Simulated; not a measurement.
# Cs2Sn2Cu4S8, BLYP: a self-consistent calculation at fixed positions

Program: an electronic-structure code (development build), plane waves with its own PAW datasets. The cell is a known structure type with other elements put in, at an estimated volume. It was generated, and needn't be a real material.

## Input

Lengths are in Å, energies in eV and positions fractional. Keys for the starting density, mixing and convergence are left out.

```yaml
crystal:
  lattice:
    - [-10.964133, 0.0, 0.0]
    - [0.0, -5.539147, 3.328772]
    - [0.0, 5.539147, 3.328772]
  atoms:
    - { symbol: Cs, position: [0.0, 0.63985, 0.63985] }
    - { symbol: Cs, position: [0.5, 0.63985, 0.63985] }
    - { symbol: Sn, position: [0.75, 0.3745, 0.07978] }
    - { symbol: Sn, position: [0.25, 0.07978, 0.3745] }
    - { symbol: Cu, position: [0.87152, 0.01201, 0.44133] }
    - { symbol: Cu, position: [0.12848, 0.44133, 0.01201] }
    - { symbol: Cu, position: [0.62848, 0.01201, 0.44133] }
    - { symbol: Cu, position: [0.37152, 0.44133, 0.01201] }
    - { symbol: S, position: [0.92842, 0.63458, 0.13008] }
    - { symbol: S, position: [0.07158, 0.13008, 0.63458] }
    - { symbol: S, position: [0.57158, 0.63458, 0.13008] }
    - { symbol: S, position: [0.42842, 0.13008, 0.63458] }
    - { symbol: S, position: [0.75, 0.32628, 0.44406] }
    - { symbol: S, position: [0.25, 0.44406, 0.32628] }
    - { symbol: S, position: [0.75, 0.96954, 0.7494] }
    - { symbol: S, position: [0.25, 0.7494, 0.96954] }
kpoints:
  mp_grid: { grid: [2, 3, 3], shift: [0.5, 0.5, 0.5] }
magnetization:
  spin_polarized: false
scf:
  occupations: { method: cold, width: 0.2114 }
  lower_state_search: "off"
hamiltonian:
  pseudopotentials: { kind: paw }
  xc: blyp
basis:
  ecutwfc: 420
```

## Result

- Free energy: -57256.7256 eV per cell, -3578.5453 eV per atom (its zero depends on the PAW datasets)
- Energy extrapolated to zero smearing: -57256.7314 eV per cell
- Valence electrons: 170
- k-points at the start of the run: 4
- Spin: not polarised

Electrons near each atom are the smooth valence density's integral over a sphere (radii in Å: Cs 1.40, Sn 1.40, Cu 1.40, S 1.32). The spheres may overlap, only waves up to 11 Å⁻¹ are summed, and the values aren't ionic charges.

| Atom | Electrons |
|---|---|
| Cs 1 | 6.75 |
| Cs 2 | 6.75 |
| Sn 3 | 12.25 |
| Sn 4 | 12.25 |
| Cu 5 | 18.41 |
| Cu 6 | 18.41 |
| Cu 7 | 18.41 |
| Cu 8 | 18.41 |
| S 9 | 5.31 |
| S 10 | 5.31 |
| S 11 | 5.31 |
| S 12 | 5.31 |
| S 13 | 5.32 |
| S 14 | 5.32 |
| S 15 | 5.27 |
| S 16 | 5.27 |

Long-wave Fourier components of the smooth valence density, as its integral over the cell times exp(-iG·r), in electrons:

| h k l | d, Å | Re | Im |
|---|---|---|---|
| 0 0 1 | 5.706 | -5.83 | -19.0 |
| 0 1 0 | 5.706 | -5.83 | -19.0 |
| 0 1 -1 | 5.539 | -66.5 | 0.00 |
| 2 0 0 | 5.482 | -20.5 | 0.00 |
| 1 0 1 | 5.062 | 4.22 | -31.4 |
| 1 0 -1 | 5.062 | -4.22 | -31.4 |
| 1 1 0 | 5.062 | -4.22 | 31.4 |
| 1 -1 0 | 5.062 | 4.22 | 31.4 |
| 1 1 -1 | 4.944 | 2.39 | 0.00 |
| 1 -1 1 | 4.944 | -2.39 | 0.00 |
| 2 0 1 | 3.953 | -6.20 | 19.7 |
| 2 0 -1 | 3.953 | -6.20 | -19.7 |
| 2 1 0 | 3.953 | -6.20 | 19.7 |
| 2 -1 0 | 3.953 | -6.20 | -19.7 |

This state isn't known to be the ground state.
